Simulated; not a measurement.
# Cd2Ge2Li4S8, a composed functional: a self-consistent calculation at fixed positions

Program: an electronic-structure code (development build), plane waves with its own PAW datasets. The cell matches entry 4302973 of the Crystallography Open Database, at 1.043 times its volume per atom.

## Input

Lengths are in Å, energies in eV and positions fractional. Keys for the starting density, mixing and convergence are left out.

```yaml
crystal:
  lattice:
    - [7.84589, 0.0, 0.0]
    - [0.0, 6.945845, 0.0]
    - [0.0, 0.0, 6.4581]
  atoms:
    - { symbol: Cd, position: [0.0, 0.85255, 0.37172] }
    - { symbol: Cd, position: [0.5, 0.14745, 0.87172] }
    - { symbol: Ge, position: [0.5, 0.82613, 0.37507] }
    - { symbol: Ge, position: [0.0, 0.17387, 0.87507] }
    - { symbol: Li, position: [0.7546, 0.6689, 0.877] }
    - { symbol: Li, position: [0.7454, 0.3311, 0.377] }
    - { symbol: Li, position: [0.2454, 0.6689, 0.877] }
    - { symbol: Li, position: [0.2546, 0.3311, 0.377] }
    - { symbol: S, position: [0.0, 0.86589, 0.77174] }
    - { symbol: S, position: [0.5, 0.13411, 0.27174] }
    - { symbol: S, position: [0.72929, 0.66872, 0.25376] }
    - { symbol: S, position: [0.77071, 0.33128, 0.75376] }
    - { symbol: S, position: [0.27071, 0.66872, 0.25376] }
    - { symbol: S, position: [0.22929, 0.33128, 0.75376] }
    - { symbol: S, position: [0.5, 0.80719, 0.72108] }
    - { symbol: S, position: [0.0, 0.19281, 0.22108] }
kpoints:
  mp_grid: { grid: [3, 3, 3], shift: [0.0, 0.5, 0.0] }
magnetization:
  spin_polarized: false
scf:
  occupations: { method: fermi_dirac, width: 0.0418 }
  lower_state_search: "off"
hamiltonian:
  pseudopotentials: { kind: paw }
  xc: { exchange: pbe, correlation: vwn5 }
basis:
  ecutwfc: 420
```

## Result

- Free energy: -33478.0181 eV per cell, -2092.3761 eV per atom (its zero depends on the PAW datasets)
- Energy extrapolated to zero smearing: -33478.0181 eV per cell
- Valence electrons: 128
- k-points at the start of the run: 8
- Spin: not polarised

Electrons near each atom are the smooth valence density's integral over a sphere (radii in Å: Cd 1.40, Ge 1.40, Li 1.40, S 1.32). The spheres may overlap, only waves up to 11 Å⁻¹ are summed, and the values aren't ionic charges.

| Atom | Electrons |
|---|---|
| Cd 1 | 18.69 |
| Cd 2 | 18.69 |
| Ge 3 | 13.26 |
| Ge 4 | 13.26 |
| Li 5 | 2.80 |
| Li 6 | 2.80 |
| Li 7 | 2.80 |
| Li 8 | 2.80 |
| S 9 | 5.42 |
| S 10 | 5.42 |
| S 11 | 5.41 |
| S 12 | 5.41 |
| S 13 | 5.41 |
| S 14 | 5.41 |
| S 15 | 5.44 |
| S 16 | 5.44 |

Long-wave Fourier components of the smooth valence density, as its integral over the cell times exp(-iG·r), in electrons:

| h k l | d, Å | Re | Im |
|---|---|---|---|
| 0 1 0 | 6.946 | 29.0 | 0.00 |
| 1 1 0 | 5.201 | 0.00 | 2.59 |
| 1 -1 0 | 5.201 | 0.00 | -2.59 |
| 1 0 1 | 4.986 | -3.67 | -5.18 |
| 1 0 -1 | 4.986 | -3.67 | 5.18 |
| 0 1 1 | 4.730 | 28.8 | -28.2 |
| 0 1 -1 | 4.730 | -28.8 | -28.2 |
| 1 1 1 | 4.051 | -4.79 | -5.16 |
| 1 1 -1 | 4.051 | -4.79 | 5.16 |
| 1 -1 1 | 4.051 | -4.79 | -5.16 |
| 1 -1 -1 | 4.051 | -4.79 | 5.16 |
| 2 0 0 | 3.923 | 44.4 | 0.00 |
| 0 2 0 | 3.473 | -37.0 | 0.00 |
| 2 1 0 | 3.416 | 43.6 | 0.00 |

This state isn't known to be the ground state.
